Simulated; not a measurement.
# BaSi, B3LYP: a self-consistent calculation at fixed positions

Program: an electronic-structure code (development build), plane waves with its own PAW datasets. The system is an isolated atom, molecule or cluster in a periodic box.

## Input

Lengths are in Å, energies in eV and positions fractional. Keys for the starting density, mixing and convergence are left out.

```yaml
crystal:
  lattice:
    - [12.256339, 0.0, 0.0]
    - [0.0, 13.1193, 0.0]
    - [0.0, 0.0, 12.85915]
  atoms:
    - { symbol: Ba, position: [0.555042232, 0.423812171, 0.565775395], spin: 2.0 }
    - { symbol: Si, position: [0.444957768, 0.576187829, 0.434224605] }
kpoints:
  mp_grid: { grid: [1, 1, 1], shift: [0, 0, 0] }
magnetization:
  spin_polarized: true
scf:
  occupations: { method: fermi_dirac }
hamiltonian:
  pseudopotentials: { kind: paw }
  xc: b3lyp
basis:
  ecutwfc: 420
```

## Result

- Free energy: -6601.6120 eV per cell, -3300.8060 eV per atom (its zero depends on the PAW datasets)
- Valence electrons: 14
- k-points at the start of the run: 1
- Spin: collinear
- Total spin moment of the cell: about 2.0 μB

Electrons near each atom are the smooth valence density's integral over a sphere (radii in Å: Ba 1.40, Si 1.40). The spheres may overlap, only waves up to 11 Å⁻¹ are summed, and the values aren't ionic charges. The spin moments are the program's own, from other spheres that don't overlap.

| Atom | Electrons | Spin moment, μB |
|---|---|---|
| Ba 1 | 7.30 | 0.11 |
| Si 2 | 2.81 | 1.06 |

Long-wave Fourier components of the smooth valence density, as its integral over the cell times exp(-iG·r), in electrons:

| h k l | d, Å | Re | Im |
|---|---|---|---|
| 0 1 0 | 13.119 | -11.5 | -2.26 |
| 0 0 1 | 12.859 | -11.9 | 1.97 |
| 1 0 0 | 12.256 | -12.1 | 1.66 |
| 0 1 1 | 9.183 | 12.1 | 0.31 |
| 0 1 -1 | 9.183 | 7.54 | 3.53 |
| 1 1 0 | 8.956 | 11.9 | 0.62 |
| 1 -1 0 | 8.956 | 8.11 | -3.33 |
| 1 0 1 | 8.872 | 8.65 | -3.13 |
| 1 0 -1 | 8.872 | 12.0 | 0.32 |
| 1 1 1 | 7.349 | -10.8 | 1.23 |
| 1 1 -1 | 7.349 | -9.59 | -2.29 |
| 1 -1 1 | 7.349 | -3.65 | 3.94 |
| 1 -1 -1 | 7.349 | -10.3 | 1.77 |
| 0 2 0 | 6.560 | 6.11 | 3.40 |

This state isn't known to be the ground state.
